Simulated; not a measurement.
# BaY2NiO5, PBE: a self-consistent calculation at fixed positions

Program: an electronic-structure code (development build), plane waves with its own PAW datasets. The cell matches entry 1546944 of the Crystallography Open Database, at 0.974 times its volume per atom.

## Input

Lengths are in Å, energies in eV and positions fractional. Keys for the starting density, mixing and convergence are left out.

```yaml
crystal:
  lattice:
    - [0.0, 5.710484, 0.0]
    - [3.728021, 0.0, 0.0]
    - [1.864011, 2.855242, -5.611857]
  atoms:
    - { symbol: Ba, position: [0.5, 0.0, 0.0] }
    - { symbol: "Y", position: [0.2027, 0.2027, 0.5946] }
    - { symbol: "Y", position: [0.7973, 0.7973, 0.4054] }
    - { symbol: Ni, position: [0.0, 0.5, 0.0] }
    - { symbol: O, position: [0.3895, 0.6487, 0.7026] }
    - { symbol: O, position: [0.9079, 0.6487, 0.7026] }
    - { symbol: O, position: [0.6105, 0.3513, 0.2974] }
    - { symbol: O, position: [0.0921, 0.3513, 0.2974] }
    - { symbol: O, position: [0.0, 0.0, 0.0] }
kpoints:
  mp_grid: { grid: [4, 5, 3], shift: [0.0, 0.5, 0.5] }
magnetization:
  spin_polarized: false
scf:
  occupations: { method: fermi_dirac, width: 0.0793 }
  lower_state_search: "off"
hamiltonian:
  pseudopotentials: { kind: paw }
  xc: pbe
basis:
  ecutwfc: 420
```

## Result

- Free energy: -22335.2293 eV per cell, -2481.6921 eV per atom (its zero depends on the PAW datasets)
- Energy extrapolated to zero smearing: -22335.1776 eV per cell
- Valence electrons: 80
- k-points at the start of the run: 31
- Spin: not polarised

Electrons near each atom are the smooth valence density's integral over a sphere (radii in Å: Ba 1.40, Y 1.40, Ni 1.38, O 0.95). The spheres may overlap, only waves up to 11 Å⁻¹ are summed, and the values aren't ionic charges.

| Atom | Electrons |
|---|---|
| Ba 1 | 7.37 |
| Y 2 | 9.11 |
| Y 3 | 9.11 |
| Ni 4 | 18.22 |
| O 5 | 5.68 |
| O 6 | 5.68 |
| O 7 | 5.68 |
| O 8 | 5.68 |
| O 9 | 5.81 |

Long-wave Fourier components of the smooth valence density, as its integral over the cell times exp(-iG·r), in electrons:

| h k l | d, Å | Re | Im |
|---|---|---|---|
| 0 0 1 | 5.612 | 8.35 | 0.00 |
| 1 0 0 | 5.090 | 20.6 | 0.00 |
| 1 0 1 | 5.090 | 20.6 | 0.00 |
| 0 1 0 | 3.538 | -13.3 | 0.00 |
| 0 1 1 | 3.538 | -13.3 | 0.00 |
| 1 0 2 | 3.129 | 5.04 | 0.00 |
| 1 0 -1 | 3.129 | 5.04 | 0.00 |
| 1 1 1 | 3.122 | -2.69 | 0.00 |
| 1 -1 0 | 3.122 | -2.69 | 0.00 |
| 2 0 1 | 2.855 | 13.1 | 0.00 |
| 0 0 2 | 2.806 | 9.74 | 0.00 |
| 1 1 0 | 2.728 | -19.1 | 0.00 |
| 1 1 2 | 2.728 | -19.1 | 0.00 |
| 1 -1 1 | 2.728 | -19.1 | 0.00 |

This state isn't known to be the ground state.
